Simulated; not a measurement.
# B2Ru3La, r2SCAN: a self-consistent calculation at fixed positions

Program: an electronic-structure code (development build), plane waves with its own PAW datasets. The cell is disordered. It was generated, and needn't be a real material.

## Input

Lengths are in Å, energies in eV and positions fractional. Keys for the starting density, mixing and convergence are left out.

```yaml
crystal:
  lattice:
    - [4.866434, 0.617721, -0.684209]
    - [0.309531, 4.229759, -0.515427]
    - [-0.058598, -0.01512, 4.281928]
  atoms:
    - { symbol: B, position: [0.558299, 0.201069, 0.058974] }
    - { symbol: B, position: [0.798628, 0.180067, 0.748448] }
    - { symbol: Ru, position: [0.991761, 0.174942, 0.231723] }
    - { symbol: Ru, position: [0.635614, 0.684059, 0.119086] }
    - { symbol: Ru, position: [0.436834, 0.971745, 0.599838] }
    - { symbol: La, position: [0.111805, 0.576247, 0.797706] }
kpoints:
  mp_grid: { grid: [4, 4, 4], shift: [0.0, 0.5, 0.0] }
magnetization:
  spin_polarized: false
scf:
  occupations: { method: fermi_dirac }
  lower_state_search: "off"
hamiltonian:
  pseudopotentials: { kind: paw }
  xc: r2scan
basis:
  ecutwfc: 500
```

## Result

- Free energy: -24247.2878 eV per cell, -4041.2146 eV per atom (its zero depends on the PAW datasets)
- Energy extrapolated to zero smearing: -24247.2052 eV per cell
- Valence electrons: 65
- k-points at the start of the run: 32
- Spin: not polarised

Electrons near each atom are the smooth valence density's integral over a sphere (radii in Å: B 1.15, Ru 1.40, La 1.40). The spheres may overlap, only waves up to 11 Å⁻¹ are summed, and the values aren't ionic charges.

| Atom | Electrons |
|---|---|
| B 1 | 3.10 |
| B 2 | 2.90 |
| Ru 3 | 15.50 |
| Ru 4 | 15.50 |
| Ru 5 | 15.51 |
| La 6 | 8.62 |

Long-wave Fourier components of the smooth valence density, as the integral over the cell of the density times exp(-iG·r), in electrons:

| h k l | d, Å | Re | Im |
|---|---|---|---|
| 1 0 0 | 4.800 | -3.50 | 3.71 |
| 0 0 1 | 4.213 | 4.25 | -5.88 |
| 0 1 0 | 4.156 | 8.41 | 1.58 |
| 1 1 0 | 3.500 | -8.52 | -18.7 |
| 1 0 -1 | 3.392 | -6.48 | 15.9 |
| 0 1 -1 | 3.112 | -6.38 | 2.74 |
| 1 0 1 | 2.981 | 12.4 | 1.27 |
| 1 1 -1 | 2.960 | 17.9 | 6.11 |
| 1 -1 0 | 2.876 | -1.75 | 10.0 |
| 0 1 1 | 2.826 | -14.4 | 4.41 |
| 1 1 1 | 2.486 | -8.17 | -6.72 |
| 2 0 0 | 2.400 | 12.4 | -3.72 |
| 1 -1 -1 | 2.387 | 2.35 | 18.2 |
| 1 -1 1 | 2.363 | 18.1 | -11.4 |

This state isn't known to be the ground state.
